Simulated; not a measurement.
# CePd3B, r2SCAN0: a self-consistent calculation at fixed positions

Program: an electronic-structure code (development build), plane waves with its own PAW datasets. The cell is strained, with displaced atoms. It was generated, and needn't be a real material.

## Input

Lengths are in Å, energies in eV and positions fractional. Keys for the starting density, mixing and convergence are left out.

```yaml
crystal:
  lattice:
    - [4.185278, -0.143997, -0.051413]
    - [-0.143997, 4.132962, 0.073597]
    - [-0.051413, 0.073597, 4.101813]
  atoms:
    - { symbol: Ce, position: [0.007933, 0.987014, 0.00336] }
    - { symbol: Pd, position: [0.005458, 0.498763, 0.50906] }
    - { symbol: Pd, position: [0.504315, 0.003912, 0.509591] }
    - { symbol: Pd, position: [0.493613, 0.503235, 0.00633] }
    - { symbol: B, position: [0.506305, 0.502489, 0.500864] }
kpoints:
  mp_grid: { grid: [3, 3, 3], shift: [0, 0, 0] }
magnetization:
  spin_polarized: false
scf:
  occupations: { method: gaussian, width: 0.0288 }
hamiltonian:
  pseudopotentials: { kind: paw }
  xc: r2scan0
basis:
  ecutwfc: 500
```

## Result

The hybrid ran on the mesh above. Its free energy and density were then corrected to a 4×5×5 mesh, by adding the change that an r2SCAN run showed between the two meshes.

- Free energy: -27700.0694 eV per cell, -5540.0139 eV per atom (its zero depends on the PAW datasets)
- Valence electrons: 69
- k-points at the start of the run: 14
- Spin: not polarised

Electrons near each atom are the smooth valence density's integral over a sphere (radii in Å: Ce 1.40, Pd 1.40, B 1.15). The spheres may overlap, only waves up to 11 Å⁻¹ are summed, and the values aren't ionic charges.

| Atom | Electrons |
|---|---|
| Ce 1 | 9.39 |
| Pd 2 | 17.83 |
| Pd 3 | 17.85 |
| Pd 4 | 17.88 |
| B 5 | 3.45 |

Long-wave Fourier components of the smooth valence density, as the integral over the cell of the density times exp(-iG·r), in electrons:

| h k l | d, Å | Re | Im |
|---|---|---|---|
| 1 0 0 | 4.177 | -9.32 | -0.95 |
| 0 1 0 | 4.124 | -9.34 | 0.43 |
| 0 0 1 | 4.099 | -9.25 | 0.96 |
| 1 -1 0 | 3.041 | -5.93 | 0.60 |
| 1 0 -1 | 2.960 | -5.88 | -0.99 |
| 0 1 1 | 2.959 | -5.85 | 1.36 |
| 1 0 1 | 2.893 | -5.94 | -0.32 |
| 0 1 -1 | 2.858 | -5.95 | 0.51 |
| 1 1 0 | 2.839 | -5.93 | 1.16 |
| 1 -1 -1 | 2.493 | 31.5 | 1.39 |
| 1 -1 1 | 2.394 | 29.9 | -1.71 |
| 1 1 1 | 2.343 | 29.1 | -1.90 |
| 1 1 -1 | 2.325 | 28.9 | 1.07 |
| 2 0 0 | 2.088 | 25.8 | -0.55 |

This state isn't known to be the ground state. Spin polarisation was switched off, and a magnetic state may lie much lower.
